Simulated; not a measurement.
# TiRb2Cl6, a composed functional: a self-consistent calculation at fixed positions

Program: an electronic-structure code (development build), plane waves with its own PAW datasets. The cell is a slab in vacuum. It was generated, and needn't be a real material.

## Input

Lengths are in Å, energies in eV and positions fractional. Keys for the starting density, mixing and convergence are left out.

```yaml
crystal:
  lattice:
    - [7.202635, 0.0, 0.0]
    - [3.622796, 6.258626, 0.0]
    - [0.0, 0.0, 21.70284489]
  atoms:
    - { symbol: Ti, position: [0.276702, 0.319899, 0.60834628] }
    - { symbol: Rb, position: [0.295809, 0.307242, 0.39905382] }
    - { symbol: Rb, position: [0.957615, 0.975159, 0.53764009] }
    - { symbol: Cl, position: [0.781825, 0.293867, 0.39997612] }
    - { symbol: Cl, position: [0.267108, 0.821819, 0.39165372] }
    - { symbol: Cl, position: [0.469388, 0.991426, 0.54259767] }
    - { symbol: Cl, position: [0.96657, 0.498759, 0.54390607] }
    - { symbol: Cl, position: [0.433279, 0.480995, 0.54010845] }
    - { symbol: Cl, position: [0.795018, 0.818241, 0.39831581] }
kpoints:
  mp_grid: { grid: [3, 3, 1], shift: [0.5, 0.5, 0.0] }
magnetization:
  spin_polarized: false
scf:
  occupations: { method: methfessel_paxton, width: 0.2097 }
  lower_state_search: "off"
hamiltonian:
  pseudopotentials: { kind: paw }
  xc:
    exchange: { pbe: { weight: 1.0, kappa: 0.959, mu: 0.1065 } }
    correlation: lda
efield:
  axis: 3
  dipole_correction: true
basis:
  ecutwfc: 420
```

## Result

- Free energy: -15414.3980 eV per cell, -1712.7109 eV per atom (its zero depends on the PAW datasets)
- Energy extrapolated to zero smearing: -15414.3659 eV per cell
- Valence electrons: 72
- k-points at the start of the run: 5
- Spin: not polarised

Electrons near each atom are the smooth valence density's integral over a sphere (radii in Å: Ti 1.40, Rb 1.40, Cl 1.28). The spheres may overlap, only waves up to 11 Å⁻¹ are summed, and the values aren't ionic charges.

| Atom | Electrons |
|---|---|
| Ti 1 | 10.58 |
| Rb 2 | 7.43 |
| Rb 3 | 7.43 |
| Cl 4 | 6.01 |
| Cl 5 | 5.99 |
| Cl 6 | 6.13 |
| Cl 7 | 6.15 |
| Cl 8 | 6.14 |
| Cl 9 | 6.00 |

Long-wave Fourier components of the smooth valence density, as its integral over the cell times exp(-iG·r), in electrons:

| h k l | d, Å | Re | Im |
|---|---|---|---|
| 0 0 1 | 21.703 | -61.5 | -3.07 |
| 0 0 2 | 10.851 | 35.0 | 2.49 |
| 0 0 3 | 7.234 | -4.85 | 3.13 |
| 0 1 0 | 6.259 | -2.36 | -9.97 |
| 1 1 0 | 6.252 | -8.15 | 11.3 |
| 1 0 0 | 6.234 | -0.24 | -11.5 |
| 0 1 1 | 6.014 | 6.63 | 4.39 |
| 0 1 -1 | 6.014 | -3.34 | 11.2 |
| 1 1 1 | 6.008 | 3.22 | -15.4 |
| 1 1 -1 | 6.008 | 9.44 | -3.46 |
| 1 0 1 | 5.991 | 5.52 | 7.84 |
| 1 0 -1 | 5.991 | -5.68 | 9.83 |
| 0 0 4 | 5.426 | -16.8 | -11.9 |
| 0 1 2 | 5.421 | -7.04 | 2.61 |

This state isn't known to be the ground state.
